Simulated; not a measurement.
# N9Ta2Na2Ca3, r2SCAN: a self-consistent calculation at fixed positions

Program: an electronic-structure code (development build), plane waves with its own PAW datasets. The cell is disordered. It was generated, and needn't be a real material.

## Input

Lengths are in Å, energies in eV and positions fractional. Keys for the starting density, mixing and convergence are left out.

```yaml
crystal:
  lattice:
    - [5.715904, -0.369743, 1.057893]
    - [0.7396, 6.859209, 0.988472]
    - [-0.448713, 0.191552, 5.793048]
  atoms:
    - { symbol: "N", position: [0.065562, 0.551766, 0.186369] }
    - { symbol: "N", position: [0.581653, 0.036605, 0.062824] }
    - { symbol: "N", position: [0.530858, 0.914467, 0.35478] }
    - { symbol: "N", position: [0.057847, 0.748225, 0.53154] }
    - { symbol: "N", position: [0.24532, 0.677094, 0.755317] }
    - { symbol: "N", position: [0.168322, 0.378649, 0.413408] }
    - { symbol: "N", position: [0.801672, 0.694146, 0.394739] }
    - { symbol: "N", position: [0.832466, 0.191012, 0.85381] }
    - { symbol: "N", position: [0.676955, 0.802786, 0.67902] }
    - { symbol: Ta, position: [0.955662, 0.877238, 0.036449] }
    - { symbol: Ta, position: [0.307102, 0.305174, 0.034133] }
    - { symbol: Na, position: [0.893292, 0.521293, 0.842376] }
    - { symbol: Na, position: [0.881877, 0.182541, 0.336268] }
    - { symbol: Ca, position: [0.468583, 0.707434, 0.07355] }
    - { symbol: Ca, position: [0.277079, 0.066893, 0.635089] }
    - { symbol: Ca, position: [0.525937, 0.449998, 0.546825] }
kpoints:
  mp_grid: { grid: [3, 3, 3], shift: [0.0, 0.5, 0.5] }
magnetization:
  spin_polarized: false
scf:
  occupations: { method: fermi_dirac }
  lower_state_search: "off"
hamiltonian:
  pseudopotentials: { kind: paw }
  xc: r2scan
basis:
  ecutwfc: 500
```

## Result

- Free energy: -31775.0303 eV per cell, -1985.9394 eV per atom (its zero depends on the PAW datasets)
- Energy extrapolated to zero smearing: -31774.8718 eV per cell
- Valence electrons: 119
- k-points at the start of the run: 14
- Spin: not polarised

Electrons near each atom are the smooth valence density's integral over a sphere (radii in Å: N 1.02, Ta 1.40, Na 1.40, Ca 1.40). The spheres may overlap, only waves up to 11 Å⁻¹ are summed, and the values aren't ionic charges.

| Atom | Electrons |
|---|---|
| N 1 | 4.65 |
| N 2 | 4.61 |
| N 3 | 4.52 |
| N 4 | 4.44 |
| N 5 | 4.58 |
| N 6 | 4.63 |
| N 7 | 4.50 |
| N 8 | 4.47 |
| N 9 | 4.41 |
| Ta 10 | 10.82 |
| Ta 11 | 10.88 |
| Na 12 | 8.66 |
| Na 13 | 8.38 |
| Ca 14 | 8.68 |
| Ca 15 | 8.55 |
| Ca 16 | 8.57 |

Long-wave Fourier components of the smooth valence density, as its integral over the cell times exp(-iG·r), in electrons:

| h k l | d, Å | Re | Im |
|---|---|---|---|
| 0 1 0 | 6.864 | -2.98 | 5.86 |
| 1 0 0 | 5.786 | 5.17 | -1.49 |
| 0 0 1 | 5.708 | 7.14 | -1.18 |
| 0 1 1 | 4.781 | -0.41 | -1.65 |
| 1 1 0 | 4.540 | -8.84 | 5.41 |
| 1 -1 0 | 4.316 | 5.97 | 4.37 |
| 1 0 1 | 4.268 | 5.03 | -1.61 |
| 0 1 -1 | 4.080 | 4.62 | 5.59 |
| 1 1 1 | 3.911 | 3.48 | 10.4 |
| 1 0 -1 | 3.886 | 0.88 | 0.11 |
| 1 -1 -1 | 3.495 | -15.8 | 6.06 |
| 0 2 0 | 3.432 | -5.60 | -1.55 |
| 1 -1 1 | 3.393 | 13.2 | 3.50 |
| 1 1 -1 | 3.279 | -7.65 | 6.27 |

This state isn't known to be the ground state.
